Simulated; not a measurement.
# Cs2Cl6Re, a composed functional: a self-consistent calculation at fixed positions

Program: an electronic-structure code (development build), plane waves with its own PAW datasets. The cell is strained, with displaced atoms. It was generated, and needn't be a real material.

## Input

Lengths are in Å, energies in eV and positions fractional. Keys for the starting density, mixing and convergence are left out.

```yaml
crystal:
  lattice:
    - [0.073137, 5.01606, 5.039874]
    - [5.065591, 0.028883, 5.084128]
    - [5.004692, 4.999415, 0.089782]
  atoms:
    - { symbol: Cs, position: [0.260786, 0.215561, 0.255329] }
    - { symbol: Cs, position: [0.730808, 0.754865, 0.761499] }
    - { symbol: Cl, position: [0.753242, 0.21854, 0.256134] }
    - { symbol: Cl, position: [0.222754, 0.776632, 0.215019] }
    - { symbol: Cl, position: [0.225431, 0.767636, 0.760572] }
    - { symbol: Cl, position: [0.789926, 0.221478, 0.782988] }
    - { symbol: Cl, position: [0.232806, 0.244536, 0.768815] }
    - { symbol: Cl, position: [0.776173, 0.766537, 0.233661] }
    - { symbol: Re, position: [0.987863, 0.010647, 0.995599] }
kpoints:
  mp_grid: { grid: [3, 3, 3], shift: [0.5, 0.5, 0.0] }
magnetization:
  spin_polarized: false
scf:
  occupations: { method: methfessel_paxton, width: 0.0102 }
  lower_state_search: "off"
hamiltonian:
  pseudopotentials: { kind: paw }
  xc: { exchange: rpbe, correlation: pbe }
basis:
  ecutwfc: 420
```

## Result

- Free energy: -28750.7860 eV per cell, -3194.5318 eV per atom (its zero depends on the PAW datasets)
- Energy extrapolated to zero smearing: -28750.7859 eV per cell
- Valence electrons: 75
- k-points at the start of the run: 14
- Spin: not polarised

Electrons near each atom are the smooth valence density's integral over a sphere (radii in Å: Cs 1.40, Cl 1.28, Re 1.40). The spheres may overlap, only waves up to 11 Å⁻¹ are summed, and the values aren't ionic charges.

| Atom | Electrons |
|---|---|
| Cs 1 | 6.72 |
| Cs 2 | 6.72 |
| Cl 3 | 6.30 |
| Cl 4 | 6.35 |
| Cl 5 | 6.28 |
| Cl 6 | 6.55 |
| Cl 7 | 6.28 |
| Cl 8 | 6.33 |
| Re 9 | 14.10 |

Long-wave Fourier components of the smooth valence density, as the integral over the cell of the density times exp(-iG·r), in electrons:

| h k l | d, Å | Re | Im |
|---|---|---|---|
| 1 1 1 | 5.850 | 16.8 | 0.23 |
| 0 1 0 | 5.806 | 18.6 | -0.56 |
| 1 0 0 | 5.738 | 16.2 | 0.72 |
| 0 0 1 | 5.712 | 16.5 | 0.28 |
| 1 1 0 | 5.016 | 11.2 | 0.24 |
| 0 1 1 | 4.997 | 11.2 | -1.16 |
| 1 0 1 | 4.993 | 12.1 | 1.62 |
| 1 2 1 | 3.588 | 9.10 | 0.86 |
| 2 1 1 | 3.555 | 9.90 | 4.25 |
| 1 1 2 | 3.536 | 9.72 | 0.17 |
| 1 -1 0 | 3.528 | 9.38 | 1.07 |
| 0 1 -1 | 3.523 | 9.29 | 1.28 |
| 1 0 -1 | 3.494 | 8.89 | -0.15 |
| 2 2 1 | 3.053 | 9.71 | 0.84 |

This state isn't known to be the ground state.
